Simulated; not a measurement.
# Re2Ga2Si2, PBEsol: a self-consistent calculation at fixed positions

Program: an electronic-structure code (development build), plane waves with its own PAW datasets. The cell is strained, with displaced atoms. It was generated, and needn't be a real material.

## Input

Lengths are in Å, energies in eV and positions fractional. Keys for the starting density, mixing and convergence are left out.

```yaml
crystal:
  lattice:
    - [3.147359, -0.001455, -0.001899]
    - [-0.001455, 3.143714, -0.005674]
    - [-0.004788, -0.014306, 7.892006]
  atoms:
    - { symbol: Re, position: [0.656703, 0.711129, 0.73553] }
    - { symbol: Re, position: [0.179662, 0.300972, 0.247548] }
    - { symbol: Ga, position: [0.259189, 0.204462, 0.931819] }
    - { symbol: Ga, position: [0.7681, 0.698468, 0.096096] }
    - { symbol: Si, position: [0.775333, 0.8144, 0.405757] }
    - { symbol: Si, position: [0.271973, 0.264437, 0.575001] }
kpoints:
  mp_grid: { grid: [6, 6, 3], shift: [0.5, 0.5, 0.5] }
magnetization:
  spin_polarized: false
scf:
  occupations: { method: methfessel_paxton, width: 0.0334 }
  lower_state_search: "off"
hamiltonian:
  pseudopotentials: { kind: paw }
  xc: pbesol
basis:
  ecutwfc: 420
```

## Result

- Free energy: -30203.3341 eV per cell, -5033.8890 eV per atom (its zero depends on the PAW datasets)
- Energy extrapolated to zero smearing: -30203.3341 eV per cell
- Valence electrons: 64
- k-points at the start of the run: 54
- Spin: not polarised

Electrons near each atom are the smooth valence density's integral over a sphere (radii in Å: Re 1.40, Ga 1.40, Si 1.40). The spheres may overlap, only waves up to 11 Å⁻¹ are summed, and the values aren't ionic charges.

| Atom | Electrons |
|---|---|
| Re 1 | 13.99 |
| Re 2 | 14.39 |
| Ga 3 | 12.70 |
| Ga 4 | 13.17 |
| Si 5 | 4.11 |
| Si 6 | 4.12 |

Long-wave Fourier components of the smooth valence density, as its integral over the cell times exp(-iG·r), in electrons:

| h k l | d, Å | Re | Im |
|---|---|---|---|
| 0 0 1 | 7.892 | 14.4 | -2.23 |
| 0 0 2 | 3.946 | -8.50 | -3.89 |
| 1 0 0 | 3.147 | -0.53 | -0.73 |
| 0 1 0 | 3.144 | -4.90 | -0.05 |
| 1 0 -1 | 2.925 | 4.99 | 7.53 |
| 0 1 -1 | 2.924 | 5.94 | -4.56 |
| 1 0 1 | 2.922 | -3.31 | -10.5 |
| 0 1 1 | 2.917 | -6.22 | 1.48 |
| 0 0 3 | 2.631 | 2.08 | 0.20 |
| 0 1 -2 | 2.463 | -8.91 | -7.22 |
| 1 0 -2 | 2.462 | -12.8 | -1.49 |
| 1 0 2 | 2.459 | 14.2 | -2.43 |
| 0 1 2 | 2.454 | 17.3 | 2.27 |
| 1 -1 0 | 2.225 | 23.5 | -0.02 |

This state isn't known to be the ground state.
